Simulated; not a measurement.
# TeS4Cu2Br, r2SCAN: a self-consistent calculation at fixed positions

Program: an electronic-structure code (development build), plane waves with its own PAW datasets. The cell is a known structure type with other elements put in, at an estimated volume. It was generated, and needn't be a real material.

## Input

Lengths are in Å, energies in eV and positions fractional. Keys for the starting density, mixing and convergence are left out.

```yaml
crystal:
  lattice:
    - [0.0, 5.77745479, 0.0]
    - [5.77745479, 0.0, 0.0]
    - [2.88872739, 2.88872739, -5.71172409]
  atoms:
    - { symbol: Te, position: [0.0, 0.0, 0.0] }
    - { symbol: S, position: [0.387, 0.387, 0.736] }
    - { symbol: S, position: [0.613, 0.123, 0.264] }
    - { symbol: S, position: [0.877, 0.877, 0.736] }
    - { symbol: S, position: [0.123, 0.613, 0.264] }
    - { symbol: Cu, position: [0.75, 0.25, 0.5] }
    - { symbol: Cu, position: [0.25, 0.75, 0.5] }
    - { symbol: Br, position: [0.5, 0.5, 0.0] }
kpoints:
  mp_grid: { grid: [4, 4, 3], shift: [0.5, 0.5, 0.5] }
magnetization:
  spin_polarized: false
scf:
  occupations: { method: cold, width: 0.0473 }
  lower_state_search: "off"
hamiltonian:
  pseudopotentials: { kind: paw }
  xc: r2scan
basis:
  ecutwfc: 500
```

## Result

- Free energy: -26669.5882 eV per cell, -3333.6985 eV per atom (its zero depends on the PAW datasets)
- Energy extrapolated to zero smearing: -26669.5881 eV per cell
- Valence electrons: 85
- k-points at the start of the run: 16
- Spin: not polarised

Electrons near each atom are the smooth valence density's integral over a sphere (radii in Å: Te 1.40, S 1.32, Cu 1.40, Br 1.40). The spheres may overlap, only waves up to 11 Å⁻¹ are summed, and the values aren't ionic charges.

| Atom | Electrons |
|---|---|
| Te 1 | 13.91 |
| S 2 | 5.25 |
| S 3 | 5.25 |
| S 4 | 5.25 |
| S 5 | 5.25 |
| Cu 6 | 18.33 |
| Cu 7 | 18.33 |
| Br 8 | 6.07 |

Long-wave Fourier components of the smooth valence density, as its integral over the cell times exp(-iG·r), in electrons:

| h k l | d, Å | Re | Im |
|---|---|---|---|
| 0 0 1 | 5.712 | -17.9 | -0.01 |
| 0 1 0 | 5.156 | 7.37 | 0.00 |
| 0 1 1 | 5.156 | 7.36 | 0.00 |
| 1 0 0 | 5.156 | 7.37 | 0.00 |
| 1 0 1 | 5.156 | 7.36 | 0.00 |
| 1 -1 0 | 4.085 | -16.8 | 0.00 |
| 1 1 1 | 4.085 | -16.8 | 0.00 |
| 1 1 2 | 3.323 | 43.6 | -12.0 |
| 1 -1 1 | 3.323 | 43.6 | 12.0 |
| 1 -1 -1 | 3.323 | 43.6 | -12.0 |
| 1 1 0 | 3.323 | 43.6 | 12.1 |
| 0 1 2 | 3.179 | 6.85 | 0.00 |
| 1 0 2 | 3.179 | 6.85 | 0.00 |
| 0 1 -1 | 3.179 | 6.86 | 0.00 |

This state isn't known to be the ground state.
